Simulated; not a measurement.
# Ge, r2SCAN: a self-consistent calculation at fixed positions

Program: an electronic-structure code (development build), plane waves with its own PAW datasets. The system is an isolated atom, molecule or cluster in a periodic box.

## Input

Lengths are in Å, energies in eV and positions fractional. Keys for the starting density, mixing and convergence are left out.

```yaml
crystal:
  lattice:
    - [8.541594, 0.0, 0.0]
    - [0.0, 8.541594, 0.0]
    - [0.0, 0.0, 8.541594]
  atoms:
    - { symbol: Ge, position: [0.5, 0.5, 0.5], spin: 2.0 }
kpoints:
  mp_grid: { grid: [1, 1, 1], shift: [0.0, 0.0, 0.0] }
magnetization:
  spin_polarized: true
scf:
  occupations: { method: gaussian, width: 0.0366 }
hamiltonian:
  pseudopotentials: { kind: paw }
  xc: r2scan
basis:
  ecutwfc: 500
```

## Result

- Free energy: -4299.0170 eV per cell, -4299.0170 eV per atom (its zero depends on the PAW datasets)
- Energy extrapolated to zero smearing: -4299.0170 eV per cell
- Valence electrons: 14
- k-points at the start of the run: 1 (the crystal's symmetry wasn't imposed)
- Spin: collinear
- Total spin moment of the cell: about 2.0 μB

Electrons near each atom are the smooth valence density's integral over a sphere (radii in Å: Ge 1.40). The spheres may overlap, only waves up to 11 Å⁻¹ are summed, and the values aren't ionic charges. The spin moments are the program's own, from other spheres that don't overlap.

| Atom | Electrons | Spin moment, μB |
|---|---|---|
| Ge 1 | 12.33 | 1.99 |

Long-wave Fourier components of the smooth valence density, as its integral over the cell times exp(-iG·r), in electrons:

| h k l | d, Å | Re | Im |
|---|---|---|---|
| 0 0 1 | 8.542 | -13.2 | 0.00 |
| 0 1 0 | 8.542 | -13.2 | 0.00 |
| 1 0 0 | 8.542 | -13.2 | 0.00 |
| 0 1 1 | 6.040 | 12.3 | 0.00 |
| 0 1 -1 | 6.040 | 12.6 | 0.00 |
| 1 0 1 | 6.040 | 12.3 | 0.00 |
| 1 0 -1 | 6.040 | 12.6 | 0.00 |
| 1 1 0 | 6.040 | 12.6 | 0.00 |
| 1 -1 0 | 6.040 | 12.3 | 0.00 |
| 1 1 1 | 4.931 | -11.7 | 0.00 |
| 1 1 -1 | 4.931 | -12.1 | 0.00 |
| 1 -1 1 | 4.931 | -11.7 | 0.00 |
| 1 -1 -1 | 4.931 | -11.7 | 0.00 |
| 0 0 2 | 4.271 | 11.3 | 0.00 |

This state isn't known to be the ground state.
